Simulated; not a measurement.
# F5Be2RbCe2Zn6Ge3, PBE: a self-consistent calculation at fixed positions

Program: an electronic-structure code (development build), plane waves with its own PAW datasets. The cell is a stack of two films. It was generated, and needn't be a real material.

## Input

Lengths are in Å, energies in eV and positions fractional. Keys for the starting density, mixing and convergence are left out.

```yaml
crystal:
  lattice:
    - [4.306664, 0.016406, 0.010941]
    - [-1.097898, 7.241851, 0.092637]
    - [0.026541, 0.135141, 10.526476]
  atoms:
    - { symbol: F, position: [0.733497, 0.672058, 0.269091] }
    - { symbol: F, position: [0.617291, 0.948335, 0.254831] }
    - { symbol: Be, position: [0.393855, 0.043249, 0.262548] }
    - { symbol: F, position: [0.547764, 0.208983, 0.180375] }
    - { symbol: F, position: [0.748367, 0.815293, 0.064903] }
    - { symbol: Be, position: [0.812665, 0.854473, 0.193072] }
    - { symbol: F, position: [0.142295, 0.950785, 0.204235] }
    - { symbol: Rb, position: [0.184107, 0.430233, 0.233882] }
    - { symbol: Ce, position: [0.069736, 0.76, 0.618251] }
    - { symbol: Ce, position: [0.075874, 0.284986, 0.813649] }
    - { symbol: Zn, position: [0.565778, 0.132122, 0.582168] }
    - { symbol: Zn, position: [0.570212, 0.568449, 0.403448] }
    - { symbol: Zn, position: [0.573234, 0.631844, 0.831189] }
    - { symbol: Ge, position: [0.561303, 0.965399, 0.787138] }
    - { symbol: Ge, position: [0.570781, 0.890301, 0.415113] }
    - { symbol: Ge, position: [0.563484, 0.462986, 0.63974] }
    - { symbol: Zn, position: [0.0628, 0.870184, 0.903548] }
    - { symbol: Zn, position: [0.080156, 0.081613, 0.404651] }
    - { symbol: Zn, position: [0.075309, 0.371024, 0.522415] }
kpoints:
  mp_grid: { grid: [4, 3, 2], shift: [0.5, 0.0, 0.0] }
magnetization:
  spin_polarized: false
scf:
  occupations: { method: fermi_dirac }
  lower_state_search: "off"
hamiltonian:
  pseudopotentials: { kind: paw }
  xc: pbe
basis:
  ecutwfc: 420
```

## Result

- Free energy: -53443.1517 eV per cell, -2812.7975 eV per atom (its zero depends on the PAW datasets)
- Energy extrapolated to zero smearing: -53442.8644 eV per cell
- Valence electrons: 186
- k-points at the start of the run: 12
- Spin: not polarised

Electrons near each atom are the smooth valence density's integral over a sphere (radii in Å: F 0.96, Be 1.31, Rb 1.40, Ce 1.40, Zn 1.40, Ge 1.40). The spheres may overlap, only waves up to 11 Å⁻¹ are summed, and the values aren't ionic charges.

| Atom | Electrons |
|---|---|
| F 1 | 6.92 |
| F 2 | 7.17 |
| Be 3 | 8.60 |
| F 4 | 6.78 |
| F 5 | 6.82 |
| Be 6 | 8.57 |
| F 7 | 6.94 |
| Rb 8 | 7.58 |
| Ce 9 | 9.41 |
| Ce 10 | 9.33 |
| Zn 11 | 11.41 |
| Zn 12 | 12.22 |
| Zn 13 | 11.37 |
| Ge 14 | 13.13 |
| Ge 15 | 13.95 |
| Ge 16 | 13.27 |
| Zn 17 | 11.25 |
| Zn 18 | 11.58 |
| Zn 19 | 11.48 |

Long-wave Fourier components of the smooth valence density, as its integral over the cell times exp(-iG·r), in electrons:

| h k l | d, Å | Re | Im |
|---|---|---|---|
| 0 0 1 | 10.524 | -35.0 | 4.37 |
| 0 1 0 | 7.244 | 17.5 | 14.7 |
| 0 1 1 | 6.041 | 12.3 | 3.35 |
| 0 1 -1 | 5.896 | 6.86 | 24.6 |
| 0 0 2 | 5.262 | -17.8 | 15.0 |
| 0 1 2 | 4.311 | -22.4 | 9.28 |
| 1 0 0 | 4.260 | -24.4 | 15.1 |
| 0 1 -2 | 4.206 | 15.9 | -16.4 |
| 1 0 1 | 3.961 | 13.1 | -4.07 |
| 1 0 -1 | 3.937 | 10.8 | 3.57 |
| 1 -1 0 | 3.932 | 21.9 | 9.22 |
| 1 -1 -1 | 3.691 | 0.69 | 1.36 |
| 1 -1 1 | 3.676 | 7.68 | -18.0 |
| 0 2 0 | 3.622 | 18.9 | 15.7 |

This state isn't known to be the ground state.
